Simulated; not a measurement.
# Ru3Zr3Si3, PBE: a self-consistent calculation at fixed positions

Program: an electronic-structure code (development build), plane waves with its own PAW datasets. The cell is strained, with displaced atoms. It was generated, and needn't be a real material.

## Input

Lengths are in Å, energies in eV and positions fractional. Keys for the starting density, mixing and convergence are left out.

```yaml
crystal:
  lattice:
    - [3.323077, 5.717548, 0.013781]
    - [-3.492545, 5.81539, 0.092924]
    - [-0.043477, 0.033843, 3.773226]
  atoms:
    - { symbol: Ru, position: [0.258423, 0.754168, 0.992234] }
    - { symbol: Ru, position: [0.760422, 0.997938, 0.006635] }
    - { symbol: Ru, position: [0.005371, 0.245085, 0.982641] }
    - { symbol: Zr, position: [0.580574, 0.418291, 0.51155] }
    - { symbol: Zr, position: [0.421661, 0.008062, 0.480876] }
    - { symbol: Zr, position: [0.990247, 0.584872, 0.493234] }
    - { symbol: Si, position: [0.00676, 0.000641, 0.499522] }
    - { symbol: Si, position: [0.349171, 0.320825, 0.991404] }
    - { symbol: Si, position: [0.685279, 0.65052, 0.023325] }
kpoints:
  mp_grid: { grid: [3, 3, 5], shift: [0.0, 0.5, 0.0] }
magnetization:
  spin_polarized: false
scf:
  occupations: { method: fermi_dirac }
  lower_state_search: "off"
hamiltonian:
  pseudopotentials: { kind: paw }
  xc: pbe
basis:
  ecutwfc: 420
```

## Result

- Free energy: -32102.9029 eV per cell, -3566.9892 eV per atom (its zero depends on the PAW datasets)
- Energy extrapolated to zero smearing: -32102.8175 eV per cell
- Valence electrons: 96
- k-points at the start of the run: 23
- Spin: not polarised

Electrons near each atom are the smooth valence density's integral over a sphere (radii in Å: Ru 1.40, Zr 1.40, Si 1.40). The spheres may overlap, only waves up to 11 Å⁻¹ are summed, and the values aren't ionic charges.

| Atom | Electrons |
|---|---|
| Ru 1 | 15.20 |
| Ru 2 | 15.28 |
| Ru 3 | 15.28 |
| Zr 4 | 10.09 |
| Zr 5 | 10.07 |
| Zr 6 | 10.08 |
| Si 7 | 3.85 |
| Si 8 | 3.76 |
| Si 9 | 3.80 |

Long-wave Fourier components of the smooth valence density, as its integral over the cell times exp(-iG·r), in electrons:

| h k l | d, Å | Re | Im |
|---|---|---|---|
| 0 1 0 | 5.940 | 7.50 | -0.43 |
| 1 0 0 | 5.792 | 6.71 | 0.43 |
| 1 1 0 | 5.764 | 6.79 | -0.87 |
| 0 0 1 | 3.772 | 14.0 | 0.48 |
| 1 -1 0 | 3.406 | -12.6 | 8.00 |
| 1 2 0 | 3.389 | -13.1 | 9.64 |
| 2 1 0 | 3.307 | -15.9 | -9.18 |
| 0 1 1 | 3.227 | 14.1 | -0.98 |
| 1 1 1 | 3.182 | 14.2 | 1.04 |
| 1 0 -1 | 3.176 | 11.8 | -1.73 |
| 1 0 1 | 3.146 | 13.0 | 0.44 |
| 0 1 -1 | 3.143 | 11.6 | 1.49 |
| 1 1 -1 | 3.131 | 11.8 | -2.81 |
| 0 2 0 | 2.970 | 2.06 | -0.77 |

This state isn't known to be the ground state.
